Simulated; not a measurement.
# Ni4Si2O8, r2SCAN: a self-consistent calculation at fixed positions

Program: an electronic-structure code (development build), plane waves with its own PAW datasets. The cell is strained, with displaced atoms. It was generated, and needn't be a real material.

## Input

Lengths are in Å, energies in eV and positions fractional. Keys for the starting density, mixing and convergence are left out.

```yaml
crystal:
  lattice:
    - [-0.006237, 3.93394, 4.077433]
    - [3.87998, 0.102544, 3.968653]
    - [4.030649, 3.975829, -0.048125]
  atoms:
    - { symbol: Ni, position: [0.510822, 0.491751, 0.49574] }
    - { symbol: Ni, position: [0.982705, 0.497861, 0.511603] }
    - { symbol: Ni, position: [0.502485, 0.49172, 0.003845] }
    - { symbol: Ni, position: [0.514704, 0.983559, 0.499045] }
    - { symbol: Si, position: [0.124732, 0.126344, 0.127052] }
    - { symbol: Si, position: [0.871153, 0.883288, 0.871444] }
    - { symbol: O, position: [0.24161, 0.240735, 0.24504] }
    - { symbol: O, position: [0.234334, 0.754476, 0.756087] }
    - { symbol: O, position: [0.23556, 0.264897, 0.764674] }
    - { symbol: O, position: [0.746753, 0.234798, 0.761356] }
    - { symbol: O, position: [0.781896, 0.247917, 0.240836] }
    - { symbol: O, position: [0.754386, 0.751, 0.756625] }
    - { symbol: O, position: [0.236744, 0.76319, 0.244954] }
    - { symbol: O, position: [0.755461, 0.761348, 0.225771] }
kpoints:
  mp_grid: { grid: [4, 4, 4], shift: [0.5, 0.5, 0.0] }
magnetization:
  spin_polarized: false
scf:
  occupations: { method: fermi_dirac, width: 0.1308 }
  lower_state_search: "off"
hamiltonian:
  pseudopotentials: { kind: paw }
  xc: r2scan
basis:
  ecutwfc: 500
```

## Result

- Free energy: -29207.9071 eV per cell, -2086.2791 eV per atom (its zero depends on the PAW datasets)
- Energy extrapolated to zero smearing: -29207.4286 eV per cell
- Valence electrons: 128
- k-points at the start of the run: 32
- Spin: not polarised

Electrons near each atom are the smooth valence density's integral over a sphere (radii in Å: Ni 1.38, Si 1.40, O 0.95). The spheres may overlap, only waves up to 11 Å⁻¹ are summed, and the values aren't ionic charges.

| Atom | Electrons |
|---|---|
| Ni 1 | 17.97 |
| Ni 2 | 18.01 |
| Ni 3 | 17.95 |
| Ni 4 | 17.93 |
| Si 5 | 7.35 |
| Si 6 | 7.03 |
| O 7 | 5.90 |
| O 8 | 5.86 |
| O 9 | 5.84 |
| O 10 | 5.98 |
| O 11 | 5.93 |
| O 12 | 5.88 |
| O 13 | 5.90 |
| O 14 | 5.89 |

Long-wave Fourier components of the smooth valence density, as the integral over the cell of the density times exp(-iG·r), in electrons:

| h k l | d, Å | Re | Im |
|---|---|---|---|
| 0 0 1 | 4.674 | -25.6 | 0.26 |
| 1 0 0 | 4.605 | -25.3 | 4.40 |
| 1 1 1 | 4.602 | 25.4 | 1.11 |
| 0 1 0 | 4.443 | -26.8 | -0.28 |
| 1 1 0 | 4.044 | 0.06 | -1.55 |
| 0 1 1 | 3.954 | -0.06 | -2.69 |
| 1 0 1 | 3.901 | -0.12 | -2.10 |
| 1 0 -1 | 2.885 | 1.98 | -3.72 |
| 2 1 1 | 2.831 | -1.97 | 1.09 |
| 1 1 2 | 2.830 | -1.76 | 0.86 |
| 0 1 -1 | 2.785 | 1.61 | -0.01 |
| 1 2 1 | 2.773 | -1.45 | 3.08 |
| 1 -1 0 | 2.727 | 1.56 | -0.26 |
| 2 1 0 | 2.455 | -24.5 | -3.27 |

This state isn't known to be the ground state. Spin polarisation was switched off, and a magnetic state may lie much lower.
